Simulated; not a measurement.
# Li5O6Re, a composed functional: a self-consistent calculation at fixed positions

Program: an electronic-structure code (development build), plane waves with its own PAW datasets. The cell is strained, with displaced atoms. It was generated, and needn't be a real material.

## Input

Lengths are in Å, energies in eV and positions fractional. Keys for the starting density, mixing and convergence are left out.

```yaml
crystal:
  lattice:
    - [2.343377, 4.241704, 0.054229]
    - [2.658315, -4.424498, -0.033405]
    - [1.697781, -0.110116, -4.759466]
  atoms:
    - { symbol: Li, position: [0.669518, 0.333726, 0.992322] }
    - { symbol: Li, position: [0.343287, 0.689902, 0.000813] }
    - { symbol: Li, position: [0.81951, 0.172196, 0.497802] }
    - { symbol: Li, position: [0.185504, 0.826419, 0.49266] }
    - { symbol: O, position: [0.616797, 0.917385, 0.235651] }
    - { symbol: O, position: [0.066256, 0.378707, 0.762153] }
    - { symbol: O, position: [0.387786, 0.06985, 0.758727] }
    - { symbol: O, position: [0.925035, 0.630305, 0.242959] }
    - { symbol: O, position: [0.759641, 0.763385, 0.774111] }
    - { symbol: O, position: [0.215179, 0.219221, 0.222749] }
    - { symbol: Li, position: [0.508121, 0.512232, 0.492996] }
    - { symbol: Re, position: [0.9813, 0.994951, 0.999855] }
kpoints:
  mp_grid: { grid: [5, 4, 4], shift: [0.0, 0.0, 0.0] }
magnetization:
  spin_polarized: false
scf:
  occupations: { method: fermi_dirac }
  lower_state_search: "off"
hamiltonian:
  pseudopotentials: { kind: paw }
  xc: { exchange: r2scan, correlation: pbe }
basis:
  ecutwfc: 500
```

## Result

- Free energy: -15325.9940 eV per cell, -1277.1662 eV per atom (its zero depends on the PAW datasets)
- Energy extrapolated to zero smearing: -15325.9940 eV per cell
- Valence electrons: 66
- k-points at the start of the run: 42
- Spin: not polarised

Electrons near each atom are the smooth valence density's integral over a sphere (radii in Å: Li 1.40, O 0.95, Re 1.40). The spheres may overlap, only waves up to 11 Å⁻¹ are summed, and the values aren't ionic charges.

| Atom | Electrons |
|---|---|
| Li 1 | 3.57 |
| Li 2 | 3.73 |
| Li 3 | 3.45 |
| Li 4 | 3.48 |
| O 5 | 5.88 |
| O 6 | 5.79 |
| O 7 | 5.78 |
| O 8 | 5.82 |
| O 9 | 5.81 |
| O 10 | 5.82 |
| Li 11 | 3.49 |
| Re 12 | 15.03 |

Long-wave Fourier components of the smooth valence density, as the integral over the cell of the density times exp(-iG·r), in electrons:

| h k l | d, Å | Re | Im |
|---|---|---|---|
| 0 0 1 | 4.766 | 12.0 | -0.04 |
| 1 -1 0 | 4.324 | 10.8 | 1.13 |
| 0 1 0 | 4.249 | 11.8 | 1.29 |
| 1 0 0 | 4.034 | 10.4 | 1.79 |
| 0 1 1 | 3.808 | 10.6 | -0.28 |
| 1 0 1 | 3.603 | 8.63 | 0.26 |
| 1 -1 -1 | 3.235 | 7.95 | 1.98 |
| 1 -1 1 | 3.170 | 7.60 | -0.15 |
| 0 1 -1 | 2.775 | 4.31 | 0.57 |
| 1 0 -1 | 2.732 | 4.88 | 1.54 |
| 1 -2 0 | 2.529 | 3.23 | 0.24 |
| 1 1 1 | 2.459 | 4.68 | 0.28 |
| 1 -2 -1 | 2.441 | -7.57 | 0.99 |
| 0 1 2 | 2.421 | 0.94 | -0.77 |

This state isn't known to be the ground state.
